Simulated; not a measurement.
# F6I2Sn4, PBE: a self-consistent calculation at fixed positions

Program: an electronic-structure code (development build), plane waves with its own PAW datasets. The cell is a slab in vacuum. It was generated, and needn't be a real material.

## Input

Lengths are in Å, energies in eV and positions fractional. Keys for the starting density, mixing and convergence are left out.

```yaml
crystal:
  lattice:
    - [4.509006, 0.0, 0.0]
    - [-1.659442, 11.259044, 0.0]
    - [0.0, 0.0, 22.00349139]
  atoms:
    - { symbol: F, position: [0.974971, 0.742493, 0.53099543] }
    - { symbol: F, position: [0.683723, 0.13723, 0.44875191] }
    - { symbol: F, position: [0.141914, 0.032804, 0.42775269] }
    - { symbol: F, position: [0.468117, 0.740874, 0.59540701] }
    - { symbol: I, position: [0.823397, 0.417838, 0.50835441] }
    - { symbol: I, position: [0.636379, 0.055268, 0.61369767] }
    - { symbol: F, position: [0.259426, 0.270858, 0.39285454] }
    - { symbol: F, position: [0.560813, 0.88811, 0.48197887] }
    - { symbol: Sn, position: [0.345409, 0.446091, 0.38630233] }
    - { symbol: Sn, position: [0.605439, 0.968511, 0.39816611] }
    - { symbol: Sn, position: [0.218339, 0.194594, 0.47829891] }
    - { symbol: Sn, position: [0.474849, 0.708909, 0.48983109] }
kpoints:
  mp_grid: { grid: [4, 2, 1], shift: [0.5, 0.0, 0.0] }
magnetization:
  spin_polarized: false
scf:
  occupations: { method: fermi_dirac }
  lower_state_search: "off"
hamiltonian:
  pseudopotentials: { kind: paw }
  xc: pbe
efield:
  axis: 3
  dipole_correction: true
basis:
  ecutwfc: 420
```

## Result

- Free energy: -43971.3722 eV per cell, -3664.2810 eV per atom (its zero depends on the PAW datasets)
- Energy extrapolated to zero smearing: -43971.2367 eV per cell
- Valence electrons: 132
- k-points at the start of the run: 4
- Spin: not polarised

Electrons near each atom are the smooth valence density's integral over a sphere (radii in Å: F 0.96, I 1.40, Sn 1.40). The spheres may overlap, only waves up to 11 Å⁻¹ are summed, and the values aren't ionic charges.

| Atom | Electrons |
|---|---|
| F 1 | 6.59 |
| F 2 | 6.69 |
| F 3 | 6.70 |
| F 4 | 6.54 |
| I 5 | 15.00 |
| I 6 | 14.91 |
| F 7 | 6.77 |
| F 8 | 6.73 |
| Sn 9 | 12.10 |
| Sn 10 | 12.04 |
| Sn 11 | 12.10 |
| Sn 12 | 12.00 |

Long-wave Fourier components of the smooth valence density, as the integral over the cell of the density times exp(-iG·r), in electrons:

| h k l | d, Å | Re | Im |
|---|---|---|---|
| 0 0 1 | 22.003 | -116 | -12.9 |
| 0 1 0 | 11.259 | 17.5 | -10.1 |
| 0 0 2 | 11.002 | 76.8 | 21.6 |
| 0 1 1 | 10.023 | -23.1 | 12.1 |
| 0 1 -1 | 10.023 | -4.00 | 2.76 |
| 0 1 2 | 7.869 | 19.7 | -4.82 |
| 0 1 -2 | 7.869 | -12.8 | 2.79 |
| 0 0 3 | 7.335 | -32.1 | -23.9 |
| 0 1 3 | 6.146 | -9.79 | -9.58 |
| 0 1 -3 | 6.146 | 26.7 | -1.62 |
| 0 2 0 | 5.630 | 5.65 | -0.75 |
| 0 0 4 | 5.501 | 0.46 | 20.4 |
| 0 2 1 | 5.454 | 9.61 | -5.62 |
| 0 2 -1 | 5.454 | -11.2 | 7.06 |

This state isn't known to be the ground state.
